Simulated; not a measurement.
# Mg2Na2As2, PBE: a self-consistent calculation at fixed positions

Program: an electronic-structure code (development build), plane waves with its own PAW datasets. The cell is a known structure type with other elements put in, then strained and with its atoms displaced. It was generated, and needn't be a real material.

## Input

Lengths are in Å, energies in eV and positions fractional. Keys for the starting density, mixing and convergence are left out.

```yaml
crystal:
  lattice:
    - [4.45933, -0.067195, 0.04782]
    - [-0.067195, 4.412397, 0.060119]
    - [0.078518, 0.098713, 7.388783]
  atoms:
    - { symbol: Mg, position: [0.930349, 0.967187, 0.002005] }
    - { symbol: Mg, position: [0.431676, 0.549224, 0.054381] }
    - { symbol: Na, position: [0.494777, 0.056653, 0.663126] }
    - { symbol: Na, position: [0.050441, 0.410926, 0.375996] }
    - { symbol: As, position: [0.523242, 0.996311, 0.206316] }
    - { symbol: As, position: [0.018398, 0.519856, 0.782078] }
kpoints:
  mp_grid: { grid: [4, 4, 3], shift: [0.0, 0.5, 0.0] }
magnetization:
  spin_polarized: false
scf:
  occupations: { method: fermi_dirac }
  lower_state_search: "off"
hamiltonian:
  pseudopotentials: { kind: paw }
  xc: pbe
basis:
  ecutwfc: 420
```

## Result

- Free energy: -16535.2505 eV per cell, -2755.8751 eV per atom (its zero depends on the PAW datasets)
- Energy extrapolated to zero smearing: -16535.2493 eV per cell
- Valence electrons: 68
- k-points at the start of the run: 24
- Spin: not polarised

Electrons near each atom are the smooth valence density's integral over a sphere (radii in Å: Mg 1.40, Na 1.40, As 1.40). The spheres may overlap, only waves up to 11 Å⁻¹ are summed, and the values aren't ionic charges.

| Atom | Electrons |
|---|---|
| Mg 1 | 9.11 |
| Mg 2 | 9.12 |
| Na 3 | 8.21 |
| Na 4 | 8.23 |
| As 5 | 14.25 |
| As 6 | 14.02 |

Long-wave Fourier components of the smooth valence density, as the integral over the cell of the density times exp(-iG·r), in electrons:

| h k l | d, Å | Re | Im |
|---|---|---|---|
| 0 0 1 | 7.385 | 14.2 | -1.61 |
| 1 0 0 | 4.457 | -0.40 | -2.16 |
| 0 1 0 | 4.410 | 1.03 | -0.57 |
| 1 0 1 | 3.854 | -1.02 | 16.0 |
| 0 1 1 | 3.833 | 1.45 | -1.93 |
| 1 0 -1 | 3.779 | -2.10 | -11.5 |
| 0 1 -1 | 3.741 | 3.18 | 18.1 |
| 0 0 2 | 3.693 | -9.90 | -5.72 |
| 1 -1 0 | 3.184 | -19.1 | 10.9 |
| 1 1 0 | 3.088 | -20.2 | 9.38 |
| 1 -1 -1 | 2.928 | 4.15 | 8.52 |
| 1 -1 1 | 2.920 | 22.2 | -0.12 |
| 1 1 1 | 2.884 | 11.5 | 2.67 |
| 1 0 2 | 2.875 | 5.17 | 25.4 |

This state isn't known to be the ground state.
